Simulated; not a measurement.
# S6Sb2In2, PBE: a self-consistent calculation at fixed positions

Program: an electronic-structure code (development build), plane waves with its own PAW datasets. The cell is a known structure type with other elements put in, at an estimated volume. It was generated, and needn't be a real material.

## Input

Lengths are in Å, energies in eV and positions fractional. Keys for the starting density, mixing and convergence are left out.

```yaml
crystal:
  lattice:
    - [0.0, 7.141317, 0.0]
    - [4.109469, -3.570658, 4.67263]
    - [4.109469, 3.570658, -4.67263]
  atoms:
    - { symbol: S, position: [0.5, 0.3051, 0.3051] }
    - { symbol: S, position: [0.5, 0.6949, 0.6949] }
    - { symbol: Sb, position: [0.3372, 0.3372, 0.6628] }
    - { symbol: Sb, position: [0.6628, 0.6628, 0.3372] }
    - { symbol: In, position: [0.0, 0.7351, 0.7351] }
    - { symbol: In, position: [0.0, 0.2649, 0.2649] }
    - { symbol: S, position: [0.4647, 0.222, 0.778] }
    - { symbol: S, position: [0.9793, 0.222, 0.778] }
    - { symbol: S, position: [0.5353, 0.778, 0.222] }
    - { symbol: S, position: [0.0207, 0.778, 0.222] }
kpoints:
  mp_grid: { grid: [3, 3, 3], shift: [0.0, 0.5, 0.5] }
magnetization:
  spin_polarized: false
scf:
  occupations: { method: fermi_dirac, width: 0.0159 }
  lower_state_search: "off"
hamiltonian:
  pseudopotentials: { kind: paw }
  xc: pbe
basis:
  ecutwfc: 420
```

## Result

- Free energy: -29571.9642 eV per cell, -2957.1964 eV per atom (its zero depends on the PAW datasets)
- Energy extrapolated to zero smearing: -29571.9642 eV per cell
- Valence electrons: 92
- k-points at the start of the run: 8
- Spin: not polarised

Electrons near each atom are the smooth valence density's integral over a sphere (radii in Å: S 1.32, Sb 1.40, In 1.40). The spheres may overlap, only waves up to 11 Å⁻¹ are summed, and the values aren't ionic charges.

| Atom | Electrons |
|---|---|
| S 1 | 5.69 |
| S 2 | 5.69 |
| Sb 3 | 14.26 |
| Sb 4 | 14.26 |
| In 5 | 11.18 |
| In 6 | 11.18 |
| S 7 | 5.59 |
| S 8 | 5.59 |
| S 9 | 5.59 |
| S 10 | 5.59 |

Long-wave Fourier components of the smooth valence density, as the integral over the cell of the density times exp(-iG·r), in electrons:

| h k l | d, Å | Re | Im |
|---|---|---|---|
| 0 1 0 | 6.172 | -15.2 | 0.00 |
| 0 0 1 | 6.172 | -15.2 | 0.00 |
| 1 0 0 | 5.674 | -0.79 | 0.00 |
| 1 -1 1 | 5.674 | -0.79 | 0.00 |
| 1 0 1 | 5.391 | 26.5 | 0.00 |
| 1 -1 0 | 5.391 | 26.5 | 0.00 |
| 0 1 -1 | 4.673 | 1.59 | 0.00 |
| 0 1 1 | 4.109 | 13.2 | 0.00 |
| 2 -1 1 | 3.571 | 29.8 | 0.00 |
| 1 -2 1 | 3.531 | -8.97 | 0.00 |
| 1 1 0 | 3.531 | -8.97 | 0.00 |
| 1 -1 2 | 3.531 | -8.97 | 0.00 |
| 1 0 -1 | 3.531 | -8.97 | 0.00 |
| 1 1 1 | 3.328 | -21.1 | 0.00 |

This state isn't known to be the ground state.
